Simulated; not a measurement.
# Os4, PBE: a self-consistent calculation at fixed positions

Program: an electronic-structure code (development build), plane waves with its own PAW datasets. The cell matches entry 8104267 of the Crystallography Open Database, at 0.979 times its volume per atom.

## Input

Lengths are in Å, energies in eV and positions fractional. Keys for the starting density, mixing and convergence are left out.

```yaml
crystal:
  lattice:
    - [1.35503376, 2.34699114, 0.0]
    - [-1.35503376, 2.34699114, 4.27924208]
    - [2.71006752, 0.0, 4.27924208]
  atoms:
    - { symbol: Os, position: [0.375, 0.2917, 0.9583] }
    - { symbol: Os, position: [0.875, 0.7917, 0.4583] }
    - { symbol: Os, position: [0.12495, 0.20835, 0.54165] }
    - { symbol: Os, position: [0.62495, 0.70835, 0.04165] }
kpoints:
  mp_grid: { grid: [7, 5, 5], shift: [0.5, 0.0, 0.0] }
magnetization:
  spin_polarized: false
scf:
  occupations: { method: methfessel_paxton, width: 0.2134 }
hamiltonian:
  pseudopotentials: { kind: paw }
  xc: pbe
basis:
  ecutwfc: 420
```

## Result

- Free energy: -45538.0745 eV per cell, -11384.5186 eV per atom (its zero depends on the PAW datasets)
- Energy extrapolated to zero smearing: -45538.0754 eV per cell
- Valence electrons: 64
- k-points at the start of the run: 88
- Spin: not polarised

Electrons near each atom are the smooth valence density's integral over a sphere (radii in Å: Os 1.40). The spheres may overlap, only waves up to 11 Å⁻¹ are summed, and the values aren't ionic charges.

| Atom | Electrons |
|---|---|
| Os 1 | 15.31 |
| Os 2 | 15.31 |
| Os 3 | 15.31 |
| Os 4 | 15.31 |

Long-wave Fourier components of the smooth valence density, as its integral over the cell times exp(-iG·r), in electrons:

| h k l | d, Å | Re | Im |
|---|---|---|---|
| 1 1 0 | 2.347 | -13.3 | 0.00 |
| 0 1 -1 | 2.347 | -13.3 | 0.00 |
| 1 0 1 | 2.347 | -13.3 | 0.00 |
| 0 2 2 | 2.140 | -22.8 | 0.00 |
| 1 2 1 | 2.058 | 18.5 | 0.00 |
| 1 0 -1 | 2.058 | -18.5 | 0.00 |
| 0 2 0 | 2.058 | -18.5 | 0.01 |
| 1 1 2 | 2.058 | -18.5 | -0.01 |
| 0 0 2 | 2.058 | 18.5 | 0.01 |
| 1 -1 0 | 2.058 | 18.5 | 0.01 |
| 1 3 2 | 1.581 | 5.95 | 0.00 |
| 1 -1 -2 | 1.581 | 5.95 | 0.00 |
| 1 2 3 | 1.581 | 5.95 | 0.00 |
| 0 3 1 | 1.581 | 5.95 | 0.00 |

This state isn't known to be the ground state.
